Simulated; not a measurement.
# Sb4Ru2, r2SCAN: a self-consistent calculation at fixed positions

Program: an electronic-structure code (development build), plane waves with its own PAW datasets. The cell is a known structure type with other elements put in, at an estimated volume. It was generated, and needn't be a real material.

## Input

Lengths are in Å, energies in eV and positions fractional. Keys for the starting density, mixing and convergence are left out.

```yaml
crystal:
  lattice:
    - [6.505946, 0.0, 0.0]
    - [0.0, 4.012817, 0.0]
    - [0.0, 0.0, 5.665565]
  atoms:
    - { symbol: Sb, position: [0.059, 0.25, 0.639] }
    - { symbol: Sb, position: [0.441, 0.25, 0.639] }
    - { symbol: Sb, position: [0.559, 0.75, 0.361] }
    - { symbol: Sb, position: [0.941, 0.75, 0.361] }
    - { symbol: Ru, position: [0.25, 0.25, 0.1508] }
    - { symbol: Ru, position: [0.75, 0.75, 0.8492] }
kpoints:
  mp_grid: { grid: [3, 5, 3], shift: [0.5, 0.5, 0.5] }
magnetization:
  spin_polarized: false
scf:
  occupations: { method: fermi_dirac }
  lower_state_search: "off"
hamiltonian:
  pseudopotentials: { kind: paw }
  xc: r2scan
basis:
  ecutwfc: 500
```

## Result

- Free energy: -37768.9439 eV per cell, -6294.8240 eV per atom (its zero depends on the PAW datasets)
- Energy extrapolated to zero smearing: -37768.8166 eV per cell
- Valence electrons: 92
- k-points at the start of the run: 12
- Spin: not polarised

Electrons near each atom are the smooth valence density's integral over a sphere (radii in Å: Sb 1.40, Ru 1.40). The spheres may overlap, only waves up to 11 Å⁻¹ are summed, and the values aren't ionic charges.

| Atom | Electrons |
|---|---|
| Sb 1 | 13.35 |
| Sb 2 | 13.35 |
| Sb 3 | 13.35 |
| Sb 4 | 13.35 |
| Ru 5 | 14.80 |
| Ru 6 | 14.80 |

Long-wave Fourier components of the smooth valence density, as its integral over the cell times exp(-iG·r), in electrons:

| h k l | d, Å | Re | Im |
|---|---|---|---|
| 0 0 1 | 5.666 | -16.1 | 0.00 |
| 1 0 1 | 4.273 | -7.71 | 0.00 |
| 1 0 -1 | 4.273 | 7.71 | 0.00 |
| 1 1 0 | 3.415 | -35.7 | 0.00 |
| 1 -1 0 | 3.415 | 35.7 | 0.00 |
| 0 1 1 | 3.275 | 12.1 | 0.00 |
| 0 1 -1 | 3.275 | -12.1 | 0.00 |
| 2 0 0 | 3.253 | 7.10 | 0.00 |
| 1 1 1 | 2.925 | -2.83 | 0.00 |
| 1 1 -1 | 2.925 | -2.83 | 0.00 |
| 1 -1 1 | 2.925 | 2.83 | 0.00 |
| 1 -1 -1 | 2.925 | 2.83 | 0.00 |
| 0 0 2 | 2.833 | -11.8 | 0.00 |
| 2 0 1 | 2.821 | -26.5 | 0.00 |

This state isn't known to be the ground state.
